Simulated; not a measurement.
# LuN3Yb2, PBE: a self-consistent calculation at fixed positions

Program: an electronic-structure code (development build), plane waves with its own PAW datasets. The cell is a stack of two films. It was generated, and needn't be a real material.

## Input

Lengths are in Å, energies in eV and positions fractional. Keys for the starting density, mixing and convergence are left out.

```yaml
crystal:
  lattice:
    - [3.530307, 0.116678, 0.035746]
    - [-0.116678, -3.327224, 0.069312]
    - [0.083134, -0.161197, 8.293466]
  atoms:
    - { symbol: Lu, position: [0.23136, 0.886656, 0.15329] }
    - { symbol: "N", position: [0.728199, 0.377878, 0.153507] }
    - { symbol: Yb, position: [0.448889, 0.915168, 0.516007] }
    - { symbol: Yb, position: [0.964965, 0.420537, 0.813939] }
    - { symbol: "N", position: [0.949474, 0.436019, 0.501807] }
    - { symbol: "N", position: [0.466665, 0.957667, 0.810011] }
kpoints:
  mp_grid: { grid: [5, 5, 2], shift: [0.0, 0.5, 0.5] }
magnetization:
  spin_polarized: false
scf:
  occupations: { method: fermi_dirac }
  lower_state_search: "off"
hamiltonian:
  pseudopotentials: { kind: paw }
  xc: pbe
basis:
  ecutwfc: 420
```

## Result

- Free energy: -43479.2317 eV per cell, -7246.5386 eV per atom (its zero depends on the PAW datasets)
- Energy extrapolated to zero smearing: -43479.0748 eV per cell
- Valence electrons: 88
- k-points at the start of the run: 25
- Spin: not polarised

Electrons near each atom are the smooth valence density's integral over a sphere (radii in Å: Lu 1.40, N 1.02, Yb 1.40). The spheres may overlap, only waves up to 11 Å⁻¹ are summed, and the values aren't ionic charges.

| Atom | Electrons |
|---|---|
| Lu 1 | 22.88 |
| N 2 | 4.68 |
| Yb 3 | 22.14 |
| Yb 4 | 22.12 |
| N 5 | 4.68 |
| N 6 | 4.73 |

Long-wave Fourier components of the smooth valence density, as its integral over the cell times exp(-iG·r), in electrons:

| h k l | d, Å | Re | Im |
|---|---|---|---|
| 0 0 1 | 8.287 | -0.51 | 4.31 |
| 0 0 2 | 4.143 | -1.83 | -10.0 |
| 1 0 0 | 3.523 | 2.00 | -15.9 |
| 0 1 0 | 3.320 | 10.8 | 9.22 |
| 1 0 1 | 3.269 | 5.00 | 6.48 |
| 1 0 -1 | 3.217 | 32.3 | -11.7 |
| 0 1 1 | 3.126 | 3.61 | -22.4 |
| 0 1 -1 | 3.038 | -22.1 | 12.8 |
| 0 0 3 | 2.762 | -54.8 | -7.13 |
| 1 0 2 | 2.714 | -35.1 | 9.04 |
| 1 0 -2 | 2.655 | -4.90 | -11.2 |
| 0 1 2 | 2.644 | 27.5 | -11.4 |
| 0 1 -2 | 2.540 | -0.30 | 26.5 |
| 1 -1 0 | 2.503 | -44.1 | -7.51 |

This state isn't known to be the ground state.
